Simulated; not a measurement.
# O6Ga2Bi2, BLYP: a self-consistent calculation at fixed positions

Program: an electronic-structure code (development build), plane waves with its own PAW datasets. The cell is a known structure type with other elements put in, then strained and with its atoms displaced. It was generated, and needn't be a real material.

## Input

Lengths are in Å, energies in eV and positions fractional. Keys for the starting density, mixing and convergence are left out.

```yaml
crystal:
  lattice:
    - [1.724132, 3.038011, -0.012076]
    - [-1.767159, 3.062853, 0.014311]
    - [-0.095973, 0.004694, 12.65405]
  atoms:
    - { symbol: O, position: [0.327422, 0.390427, 0.099465] }
    - { symbol: O, position: [0.611504, 0.694199, 0.600299] }
    - { symbol: O, position: [0.266466, 0.409364, 0.40782] }
    - { symbol: O, position: [0.696424, 0.650756, 0.923081] }
    - { symbol: O, position: [0.022426, 0.9435, 0.245073] }
    - { symbol: O, position: [0.057704, 0.980082, 0.777857] }
    - { symbol: Ga, position: [0.347085, 0.298552, 0.257521] }
    - { symbol: Ga, position: [0.686888, 0.675254, 0.743985] }
    - { symbol: Bi, position: [0.987106, 0.983158, 0.992022] }
    - { symbol: Bi, position: [0.937912, 0.041093, 0.507531] }
kpoints:
  mp_grid: { grid: [6, 6, 2], shift: [0.0, 0.5, 0.0] }
magnetization:
  spin_polarized: false
scf:
  occupations: { method: fermi_dirac }
  lower_state_search: "off"
hamiltonian:
  pseudopotentials: { kind: paw }
  xc: blyp
basis:
  ecutwfc: 420
```

## Result

- Free energy: -35849.5425 eV per cell, -3584.9542 eV per atom (its zero depends on the PAW datasets)
- Energy extrapolated to zero smearing: -35849.5174 eV per cell
- Valence electrons: 92
- k-points at the start of the run: 36
- Spin: not polarised

Electrons near each atom are the smooth valence density's integral over a sphere (radii in Å: O 0.95, Ga 1.40, Bi 1.40). The spheres may overlap, only waves up to 11 Å⁻¹ are summed, and the values aren't ionic charges.

| Atom | Electrons |
|---|---|
| O 1 | 5.65 |
| O 2 | 5.76 |
| O 3 | 5.68 |
| O 4 | 5.75 |
| O 5 | 5.66 |
| O 6 | 5.64 |
| Ga 7 | 12.45 |
| Ga 8 | 12.46 |
| Bi 9 | 12.85 |
| Bi 10 | 12.73 |

Long-wave Fourier components of the smooth valence density, as its integral over the cell times exp(-iG·r), in electrons:

| h k l | d, Å | Re | Im |
|---|---|---|---|
| 0 0 1 | 12.653 | 0.54 | 0.78 |
| 0 0 2 | 6.327 | -0.18 | 0.93 |
| 0 0 3 | 4.218 | 1.08 | 3.63 |
| 0 0 4 | 3.163 | 30.0 | -0.41 |
| 1 1 0 | 3.050 | 6.22 | 3.13 |
| 0 1 0 | 3.048 | 6.13 | 3.02 |
| 1 0 0 | 3.011 | 7.81 | 1.00 |
| 0 1 1 | 2.973 | -22.0 | 4.09 |
| 1 1 1 | 2.966 | 26.0 | 0.30 |
| 1 1 -1 | 2.965 | -23.6 | 0.68 |
| 0 1 -1 | 2.955 | 23.3 | 1.04 |
| 1 0 -1 | 2.938 | 25.1 | -1.49 |
| 1 0 1 | 2.921 | -21.2 | 0.21 |
| 0 1 2 | 2.761 | 9.63 | -0.69 |

This state isn't known to be the ground state.
